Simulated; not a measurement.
# RbIO3, a composed functional: a self-consistent calculation at fixed positions

Program: an electronic-structure code (development build), plane waves with its own PAW datasets. The cell is a known structure type with other elements put in, at an estimated volume. It was generated, and needn't be a real material.

## Input

Lengths are in Å, energies in eV and positions fractional. Keys for the starting density, mixing and convergence are left out.

```yaml
crystal:
  lattice:
    - [3.315824, 1.914394, 2.706505]
    - [-3.315824, 1.914394, 2.706505]
    - [0.0, -3.828788, 2.706505]
  atoms:
    - { symbol: Rb, position: [0.3119, 0.3119, 0.3119] }
    - { symbol: I, position: [0.8033, 0.8033, 0.8033] }
    - { symbol: O, position: [0.8117, 0.3986, 0.8117] }
    - { symbol: O, position: [0.8117, 0.8117, 0.3986] }
    - { symbol: O, position: [0.3986, 0.8117, 0.8117] }
kpoints:
  mp_grid: { grid: [4, 4, 4], shift: [0.0, 0.0, 0.0] }
magnetization:
  spin_polarized: false
scf:
  occupations: { method: tetrahedron }
  lower_state_search: "off"
hamiltonian:
  pseudopotentials: { kind: paw }
  xc: { exchange: r2scan, correlation: pbesol }
basis:
  ecutwfc: 500
```

## Result

- Free energy: -12528.5702 eV per cell, -2505.7140 eV per atom (its zero depends on the PAW datasets)
- Valence electrons: 44
- k-points at the start of the run: 13
- Spin: not polarised

Electrons near each atom are the smooth valence density's integral over a sphere (radii in Å: Rb 1.40, I 1.40, O 0.95). The spheres may overlap, only waves up to 11 Å⁻¹ are summed, and the values aren't ionic charges.

| Atom | Electrons |
|---|---|
| Rb 1 | 7.46 |
| I 2 | 15.46 |
| O 3 | 5.67 |
| O 4 | 5.67 |
| O 5 | 5.67 |

Long-wave Fourier components of the smooth valence density, as its integral over the cell times exp(-iG·r), in electrons:

| h k l | d, Å | Re | Im |
|---|---|---|---|
| 1 0 0 | 4.689 | 1.60 | 13.2 |
| 0 0 1 | 4.689 | 1.60 | 13.2 |
| 0 1 0 | 4.689 | 1.60 | 13.2 |
| 1 -1 0 | 3.316 | 11.9 | 0.00 |
| 0 1 -1 | 3.316 | 11.9 | 0.00 |
| 1 0 -1 | 3.316 | 11.9 | 0.00 |
| 0 1 1 | 3.315 | -12.6 | 3.88 |
| 1 0 1 | 3.315 | -12.6 | 3.88 |
| 1 1 0 | 3.315 | -12.6 | 3.88 |
| 1 -1 1 | 2.707 | -4.45 | -3.89 |
| 1 -1 -1 | 2.707 | -4.45 | 3.89 |
| 1 1 -1 | 2.707 | -4.45 | -3.89 |
| 1 1 1 | 2.707 | 8.16 | -5.13 |
| 2 0 0 | 2.344 | -12.1 | 15.6 |

This state isn't known to be the ground state.
